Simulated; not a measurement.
# Sb4Nb2, PBE0: a self-consistent calculation at fixed positions

Program: an electronic-structure code (development build), plane waves with its own PAW datasets. The cell matches entry 2009932 of the Crystallography Open Database, at 0.964 times its volume per atom.

## Input

Lengths are in Å, energies in eV and positions fractional. Keys for the starting density, mixing and convergence are left out.

```yaml
crystal:
  lattice:
    - [5.0468684, 1.79292741, 0.0]
    - [5.0468684, -1.79292741, 0.0]
    - [4.11066394, 0.0, -7.11127366]
  atoms:
    - { symbol: Sb, position: [0.4052, 0.4052, 0.8872] }
    - { symbol: Sb, position: [0.5948, 0.5948, 0.1128] }
    - { symbol: Sb, position: [0.8526, 0.8526, 0.5346] }
    - { symbol: Sb, position: [0.1474, 0.1474, 0.4654] }
    - { symbol: Nb, position: [0.1522, 0.1522, 0.8096], spin: 1.0 }
    - { symbol: Nb, position: [0.8478, 0.8478, 0.1904], spin: 1.0 }
kpoints:
  mp_grid: { grid: [3, 3, 2], shift: [0, 0, 0] }
magnetization:
  spin_polarized: true
scf:
  occupations: { method: fermi_dirac }
hamiltonian:
  pseudopotentials: { kind: paw }
  xc: pbe0
basis:
  ecutwfc: 420
```

## Result

The hybrid ran on the mesh above. Its free energy and density were then corrected to a 5×5×3 mesh, by adding the change that a PBE run showed between the two meshes.

- Free energy: -35061.7857 eV per cell, -5843.6309 eV per atom (its zero depends on the PAW datasets)
- Valence electrons: 86
- k-points at the start of the run: 8
- Spin: collinear, with every site's spin moment under 0.01 μB

Electrons near each atom are the smooth valence density's integral over a sphere (radii in Å: Sb 1.40, Nb 1.40). The spheres may overlap, only waves up to 11 Å⁻¹ are summed, and the values aren't ionic charges.

| Atom | Electrons |
|---|---|
| Sb 1 | 13.27 |
| Sb 2 | 13.27 |
| Sb 3 | 13.30 |
| Sb 4 | 13.30 |
| Nb 5 | 11.38 |
| Nb 6 | 11.38 |

Long-wave Fourier components of the smooth valence density, as its integral over the cell times exp(-iG·r), in electrons:

| h k l | d, Å | Re | Im |
|---|---|---|---|
| 0 0 1 | 7.111 | 2.55 | 0.00 |
| 1 1 1 | 5.004 | 8.94 | 0.00 |
| 1 1 0 | 4.369 | -4.17 | 0.00 |
| 1 1 2 | 3.862 | 0.15 | 0.00 |
| 0 0 2 | 3.556 | 9.57 | 0.00 |
| 0 1 0 | 3.317 | 4.27 | 0.00 |
| 1 0 0 | 3.317 | 4.27 | 0.00 |
| 0 1 1 | 3.252 | -5.02 | 0.00 |
| 1 0 1 | 3.252 | -5.02 | 0.00 |
| 1 1 -1 | 3.095 | 10.9 | 0.00 |
| 0 1 -1 | 2.809 | -30.5 | 0.00 |
| 1 0 -1 | 2.809 | -30.5 | 0.00 |
| 1 1 3 | 2.735 | -23.3 | 0.00 |
| 0 1 2 | 2.694 | 22.7 | 0.00 |

This state isn't known to be the ground state.
